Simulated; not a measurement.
# Th2Pb2, PBE: a self-consistent calculation at fixed positions

Program: an electronic-structure code (development build), plane waves with its own PAW datasets. The cell is strained, with displaced atoms. It was generated, and needn't be a real material.

## Input

Lengths are in Å, energies in eV and positions fractional. Keys for the starting density, mixing and convergence are left out.

```yaml
crystal:
  lattice:
    - [4.711126, 0.123151, -5.856595]
    - [0.062209, 4.634868, -0.049075]
    - [4.489607, 0.001267, 5.67821]
  atoms:
    - { symbol: Th, position: [0.096754, 0.55327, 0.563381] }
    - { symbol: Th, position: [0.579567, 0.437438, 0.980864] }
    - { symbol: Pb, position: [0.993009, 0.026312, 0.016984] }
    - { symbol: Pb, position: [0.505495, 0.937012, 0.524685] }
kpoints:
  mp_grid: { grid: [3, 4, 3], shift: [0.5, 0.0, 0.5] }
magnetization:
  spin_polarized: false
scf:
  occupations: { method: fermi_dirac, width: 0.0498 }
  lower_state_search: "off"
hamiltonian:
  pseudopotentials: { kind: paw }
  xc: pbe
basis:
  ecutwfc: 420
```

## Result

- Free energy: -50274.5599 eV per cell, -12568.6400 eV per atom (its zero depends on the PAW datasets)
- Energy extrapolated to zero smearing: -50274.5219 eV per cell
- Valence electrons: 52
- k-points at the start of the run: 19
- Spin: not polarised

Electrons near each atom are the smooth valence density's integral over a sphere (radii in Å: Th 1.40, Pb 1.40). The spheres may overlap, only waves up to 11 Å⁻¹ are summed, and the values aren't ionic charges.

| Atom | Electrons |
|---|---|
| Th 1 | 8.30 |
| Th 2 | 8.31 |
| Pb 3 | 11.86 |
| Pb 4 | 11.87 |

Long-wave Fourier components of the smooth valence density, as its integral over the cell times exp(-iG·r), in electrons:

| h k l | d, Å | Re | Im |
|---|---|---|---|
| 1 0 0 | 7.325 | -0.56 | 0.07 |
| 0 0 1 | 7.057 | 0.76 | 5.43 |
| 1 0 -1 | 5.763 | 8.04 | 9.83 |
| 0 1 0 | 4.633 | 7.18 | 1.94 |
| 1 0 1 | 4.597 | 10.8 | 5.67 |
| 1 1 0 | 3.977 | 3.01 | -0.42 |
| 0 1 1 | 3.887 | -0.80 | -11.4 |
| 0 1 -1 | 3.859 | 1.50 | -6.46 |
| 1 -1 0 | 3.857 | -1.28 | 3.08 |
| 2 0 0 | 3.662 | 22.2 | -9.03 |
| 1 1 -1 | 3.647 | 26.0 | 0.36 |
| 2 0 -1 | 3.594 | -1.40 | 0.06 |
| 1 -1 -1 | 3.575 | 24.3 | -3.31 |
| 0 0 2 | 3.529 | 24.9 | -6.77 |

This state isn't known to be the ground state.
